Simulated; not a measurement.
# Gd4As2Ge4, PBE: a self-consistent calculation at fixed positions

Program: an electronic-structure code (development build), plane waves with its own PAW datasets. The cell is a known structure type with other elements put in, at an estimated volume. It was generated, and needn't be a real material.

## Input

Lengths are in Å, energies in eV and positions fractional. Keys for the starting density, mixing and convergence are left out.

```yaml
crystal:
  lattice:
    - [7.26833293, 0.0, 0.0]
    - [0.0, 7.26833293, 0.0]
    - [0.0, 0.0, 4.18864447]
  atoms:
    - { symbol: Gd, position: [0.17858, 0.67858, 0.5] }
    - { symbol: Gd, position: [0.32142, 0.17858, 0.5] }
    - { symbol: Gd, position: [0.82142, 0.32142, 0.5] }
    - { symbol: Gd, position: [0.67858, 0.82142, 0.5] }
    - { symbol: As, position: [0.0, 0.0, 0.0] }
    - { symbol: As, position: [0.5, 0.5, 0.0] }
    - { symbol: Ge, position: [0.37909, 0.87909, 0.0] }
    - { symbol: Ge, position: [0.12091, 0.37909, 0.0] }
    - { symbol: Ge, position: [0.62091, 0.12091, 0.0] }
    - { symbol: Ge, position: [0.87909, 0.62091, 0.0] }
kpoints:
  mp_grid: { grid: [3, 3, 4], shift: [0.0, 0.0, 0.0] }
magnetization:
  spin_polarized: true
scf:
  occupations: { method: fermi_dirac, width: 0.0366 }
hamiltonian:
  pseudopotentials: { kind: paw }
  xc: pbe
basis:
  ecutwfc: 420
```

## Result

- Free energy: -64228.5225 eV per cell, -6422.8523 eV per atom (its zero depends on the PAW datasets)
- Energy extrapolated to zero smearing: -64228.5083 eV per cell
- Valence electrons: 158
- k-points at the start of the run: 19 (the crystal's symmetry wasn't imposed)
- Spin: collinear
- Total spin moment of the cell: about 27.8 μB

Electrons near each atom are the smooth valence density's integral over a sphere (radii in Å: Gd 1.40, As 1.40, Ge 1.40). The spheres may overlap, only waves up to 11 Å⁻¹ are summed, and the values aren't ionic charges. The spin moments are the program's own, from other spheres that don't overlap.

| Atom | Electrons | Spin moment, μB |
|---|---|---|
| Gd 1 | 15.75 | 6.90 |
| Gd 2 | 15.75 | 6.90 |
| Gd 3 | 15.75 | 6.90 |
| Gd 4 | 15.75 | 6.90 |
| As 5 | 13.84 | -0.04 |
| As 6 | 13.84 | -0.04 |
| Ge 7 | 13.14 | -0.03 |
| Ge 8 | 13.14 | -0.03 |
| Ge 9 | 13.14 | -0.03 |
| Ge 10 | 13.14 | -0.03 |

Long-wave Fourier components of the smooth valence density, as its integral over the cell times exp(-iG·r), in electrons:

| h k l | d, Å | Re | Im |
|---|---|---|---|
| 1 1 0 | 5.139 | -10.8 | 0.00 |
| 1 -1 0 | 5.139 | -10.8 | 0.00 |
| 0 0 1 | 4.189 | 16.9 | 0.00 |
| 0 2 0 | 3.634 | -5.39 | 0.00 |
| 2 0 0 | 3.634 | -5.39 | 0.00 |
| 1 2 0 | 3.251 | -3.24 | 0.00 |
| 1 -2 0 | 3.251 | 3.24 | 0.00 |
| 2 1 0 | 3.251 | 3.24 | 0.00 |
| 2 -1 0 | 3.251 | -3.24 | 0.00 |
| 1 1 1 | 3.247 | 8.29 | 0.00 |
| 1 1 -1 | 3.247 | 8.29 | 0.00 |
| 1 -1 1 | 3.247 | 8.29 | 0.00 |
| 1 -1 -1 | 3.247 | 8.29 | 0.00 |
| 0 2 1 | 2.745 | 44.6 | 0.00 |

This state isn't known to be the ground state.
